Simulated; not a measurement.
# Ti2Ca2Si2O10, a composed functional: a self-consistent calculation at fixed positions

Program: an electronic-structure code (development build), plane waves with its own PAW datasets. The cell matches entry 9001844 of the Crystallography Open Database, at 0.995 times its volume per atom.

## Input

Lengths are in Å, energies in eV and positions fractional. Keys for the starting density, mixing and convergence are left out.

```yaml
crystal:
  lattice:
    - [-7.01688541, 0.0, 0.0]
    - [-1.31199183, -4.34436861, 2.99146159]
    - [-1.31199183, 4.34436861, 2.99146159]
  atoms:
    - { symbol: Ti, position: [0.5, 0.5, 0.5] }
    - { symbol: Ti, position: [0.0, 0.5, 0.5] }
    - { symbol: Ca, position: [0.75, 0.83078, 0.16922] }
    - { symbol: Ca, position: [0.25, 0.16922, 0.83078] }
    - { symbol: Si, position: [0.25, 0.8176, 0.1824] }
    - { symbol: Si, position: [0.75, 0.1824, 0.8176] }
    - { symbol: O, position: [0.25, 0.4295, 0.5705] }
    - { symbol: O, position: [0.75, 0.5705, 0.4295] }
    - { symbol: O, position: [0.0888, 0.1183, 0.2509] }
    - { symbol: O, position: [0.4112, 0.7491, 0.8817] }
    - { symbol: O, position: [0.9112, 0.8817, 0.7491] }
    - { symbol: O, position: [0.5888, 0.2509, 0.1183] }
    - { symbol: O, position: [0.6183, 0.1864, 0.6078] }
    - { symbol: O, position: [0.8817, 0.3922, 0.8136] }
    - { symbol: O, position: [0.3817, 0.8136, 0.3922] }
    - { symbol: O, position: [0.1183, 0.6078, 0.1864] }
kpoints:
  mp_grid: { grid: [3, 4, 4], shift: [0.0, 0.0, 0.0] }
magnetization:
  spin_polarized: false
scf:
  occupations: { method: tetrahedron }
  lower_state_search: "off"
hamiltonian:
  pseudopotentials: { kind: paw }
  xc: { exchange: r2scan, correlation: pbesol }
basis:
  ecutwfc: 500
```

## Result

- Free energy: -15676.1008 eV per cell, -979.7563 eV per atom (its zero depends on the PAW datasets)
- Valence electrons: 112
- k-points at the start of the run: 17
- Spin: not polarised

Electrons near each atom are the smooth valence density's integral over a sphere (radii in Å: Ti 1.40, Ca 1.40, Si 1.40, O 0.95). The spheres may overlap, only waves up to 11 Å⁻¹ are summed, and the values aren't ionic charges.

| Atom | Electrons |
|---|---|
| Ti 1 | 11.99 |
| Ti 2 | 11.99 |
| Ca 3 | 8.51 |
| Ca 4 | 8.51 |
| Si 5 | 7.21 |
| Si 6 | 7.21 |
| O 7 | 5.85 |
| O 8 | 5.85 |
| O 9 | 5.91 |
| O 10 | 5.91 |
| O 11 | 5.91 |
| O 12 | 5.91 |
| O 13 | 5.92 |
| O 14 | 5.92 |
| O 15 | 5.92 |
| O 16 | 5.92 |

Long-wave Fourier components of the smooth valence density, as its integral over the cell times exp(-iG·r), in electrons:

| h k l | d, Å | Re | Im |
|---|---|---|---|
| 0 0 1 | 4.928 | -15.8 | 0.00 |
| 0 1 0 | 4.928 | -15.8 | 0.00 |
| 1 0 1 | 4.740 | 3.13 | 0.00 |
| 1 1 0 | 4.740 | -3.13 | 0.00 |
| 0 1 -1 | 4.344 | 10.1 | 0.00 |
| 1 1 -1 | 3.599 | 0.45 | 0.00 |
| 1 -1 1 | 3.599 | -0.45 | 0.00 |
| 1 0 -1 | 3.404 | 1.46 | 0.00 |
| 1 -1 0 | 3.404 | -1.46 | 0.00 |
| 2 0 1 | 3.223 | -27.4 | 0.00 |
| 2 1 0 | 3.223 | -27.4 | 0.00 |
| 2 0 0 | 3.213 | 1.17 | 0.00 |
| 0 1 1 | 2.991 | 28.8 | 0.00 |
| 2 1 1 | 2.828 | -7.14 | 0.00 |

This state isn't known to be the ground state.
